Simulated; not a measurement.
# MoP, r2SCAN with spin-orbit coupling: a self-consistent calculation at fixed positions

Program: an electronic-structure code (development build), plane waves with its own PAW datasets. The cell matches entry 1539074 of the Crystallography Open Database, at 0.974 times its volume per atom.

## Input

Lengths are in Å, energies in eV and positions fractional. Keys for the starting density, mixing and convergence are left out.

```yaml
crystal:
  lattice:
    - [3.194322, 0.0, 0.0]
    - [-1.597161, 2.766364, 0.0]
    - [0.0, 0.0, 3.162607]
  atoms:
    - { symbol: Mo, position: [0.0, 0.0, 0.0], spin: 2, spin_axis: [0.0, 0.0, 1.0] }
    - { symbol: P, position: [0.3333, 0.6667, 0.5] }
kpoints:
  mp_grid: { grid: [6, 6, 6], shift: [0.0, 0.0, 0.0] }
magnetization:
  noncollinear: true
  spin_orbit: true
scf:
  occupations: { method: fermi_dirac }
hamiltonian:
  pseudopotentials: { kind: paw_fr }
  xc: r2scan
basis:
  ecutwfc: 500
```

## Result

- Free energy: -5722.1845 eV per cell, -2861.0922 eV per atom (its zero depends on the PAW datasets)
- Energy extrapolated to zero smearing: -5722.1712 eV per cell
- Valence electrons: 19
- k-points at the start of the run: 84
- Spin: spinor wavefunctions, with every site's spin moment under 0.01 μB

Electrons near each atom are the smooth valence density's integral over a sphere (radii in Å: Mo 1.40, P 1.39). The spheres may overlap, only waves up to 11 Å⁻¹ are summed, and the values aren't ionic charges.

| Atom | Electrons |
|---|---|
| Mo 1 | 13.07 |
| P 2 | 5.33 |

Long-wave Fourier components of the smooth valence density, as its integral over the cell times exp(-iG·r), in electrons:

| h k l | d, Å | Re | Im |
|---|---|---|---|
| 0 0 1 | 3.163 | 6.19 | 0.00 |
| 1 0 0 | 2.766 | 6.31 | -1.26 |
| 0 1 0 | 2.766 | 6.31 | 1.26 |
| 1 -1 0 | 2.766 | 6.31 | 1.26 |
| 0 1 1 | 2.082 | 4.86 | -0.40 |
| 0 1 -1 | 2.082 | 4.86 | -0.40 |
| 1 0 1 | 2.082 | 4.86 | 0.40 |
| 1 0 -1 | 2.082 | 4.86 | 0.40 |
| 1 -1 1 | 2.082 | 4.86 | -0.40 |
| 1 -1 -1 | 2.082 | 4.86 | -0.40 |
| 1 1 0 | 1.597 | 2.47 | 0.00 |
| 2 -1 0 | 1.597 | 2.47 | 0.00 |
| 1 -2 0 | 1.597 | 2.47 | 0.00 |
| 0 0 2 | 1.581 | 2.29 | 0.00 |

This state isn't known to be the ground state.
